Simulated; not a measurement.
# Ge2Fe4O8, PBE +U: a self-consistent calculation at fixed positions

Program: an electronic-structure code (development build), plane waves with its own PAW datasets. The cell matches entry 9009520 of the Crystallography Open Database, at 0.979 times its volume per atom.

## Input

Lengths are in Å, energies in eV and positions fractional. Keys for the starting density, mixing and convergence are left out.

```yaml
crystal:
  lattice:
    - [0.0, 4.17667053, 4.17667053]
    - [4.17667053, 0.0, 4.17667053]
    - [4.17667053, 4.17667053, 0.0]
  atoms:
    - { symbol: Ge, position: [0.125, 0.125, 0.125] }
    - { symbol: Ge, position: [0.875, 0.875, 0.875] }
    - { symbol: Fe, position: [0.5, 0.5, 0.5], spin: 4.0 }
    - { symbol: Fe, position: [0.0, 0.5, 0.5], spin: 4.0 }
    - { symbol: Fe, position: [0.5, 0.5, 0.0], spin: 4.0 }
    - { symbol: Fe, position: [0.5, 0.0, 0.5], spin: -4.0 }
    - { symbol: O, position: [0.2466, 0.2466, 0.2466] }
    - { symbol: O, position: [0.2398, 0.7534, 0.7534] }
    - { symbol: O, position: [0.2466, 0.2466, 0.7602] }
    - { symbol: O, position: [0.7534, 0.2398, 0.7534] }
    - { symbol: O, position: [0.7602, 0.2466, 0.2466] }
    - { symbol: O, position: [0.7534, 0.7534, 0.7534] }
    - { symbol: O, position: [0.2466, 0.7602, 0.2466] }
    - { symbol: O, position: [0.7534, 0.7534, 0.2398] }
kpoints:
  mp_grid: { grid: [4, 4, 4], shift: [0.0, 0.0, 0.0] }
magnetization:
  spin_polarized: true
scf:
  occupations: { method: fermi_dirac, width: 0.1039 }
hamiltonian:
  pseudopotentials: { kind: paw }
  xc: pbe
  hubbard:
    projectors: all-electron-ortho-atomic
    sites: [{ species: Fe, l: d, u_eff: 2.48 }]
basis:
  ecutwfc: 420
```

## Result

- Free energy: -31045.6430 eV per cell, -2217.5459 eV per atom (its zero depends on the PAW datasets)
- Energy extrapolated to zero smearing: -31045.6426 eV per cell
- Valence electrons: 140
- k-points at the start of the run: 36 (the crystal's symmetry wasn't imposed)
- Spin: collinear
- Total spin moment of the cell: about 8.0 μB

Electrons near each atom are the smooth valence density's integral over a sphere (radii in Å: Ge 1.40, Fe 1.40, O 0.95). The spheres may overlap, only waves up to 11 Å⁻¹ are summed, and the values aren't ionic charges. The spin moments are the program's own, from other spheres that don't overlap.

| Atom | Electrons | Spin moment, μB |
|---|---|---|
| Ge 1 | 14.89 | 0.01 |
| Ge 2 | 14.89 | 0.01 |
| Fe 3 | 15.49 | 3.41 |
| Fe 4 | 15.49 | 3.41 |
| Fe 5 | 15.49 | 3.41 |
| Fe 6 | 15.49 | -3.39 |
| O 7 | 5.79 | 0.04 |
| O 8 | 5.79 | 0.04 |
| O 9 | 5.79 | 0.04 |
| O 10 | 5.79 | 0.11 |
| O 11 | 5.79 | 0.04 |
| O 12 | 5.79 | 0.04 |
| O 13 | 5.79 | 0.11 |
| O 14 | 5.79 | 0.04 |

Long-wave Fourier components of the smooth valence density, as its integral over the cell times exp(-iG·r), in electrons:

| h k l | d, Å | Re | Im |
|---|---|---|---|
| 0 0 1 | 4.823 | -9.58 | 0.00 |
| 0 1 0 | 4.823 | -9.59 | 0.00 |
| 1 0 0 | 4.823 | -9.58 | 0.00 |
| 1 1 1 | 4.823 | 9.58 | 0.00 |
| 0 1 1 | 4.177 | 0.03 | 0.00 |
| 1 0 1 | 4.177 | -0.03 | 0.00 |
| 1 1 0 | 4.177 | 0.03 | 0.00 |
| 0 1 -1 | 2.953 | 18.9 | 0.00 |
| 1 0 -1 | 2.953 | 19.0 | 0.00 |
| 1 1 2 | 2.953 | -19.0 | 0.00 |
| 1 2 1 | 2.953 | -18.9 | 0.00 |
| 1 -1 0 | 2.953 | 18.9 | 0.00 |
| 2 1 1 | 2.953 | -19.0 | 0.00 |
| 0 1 2 | 2.519 | -32.8 | 0.00 |

This state isn't known to be the ground state.
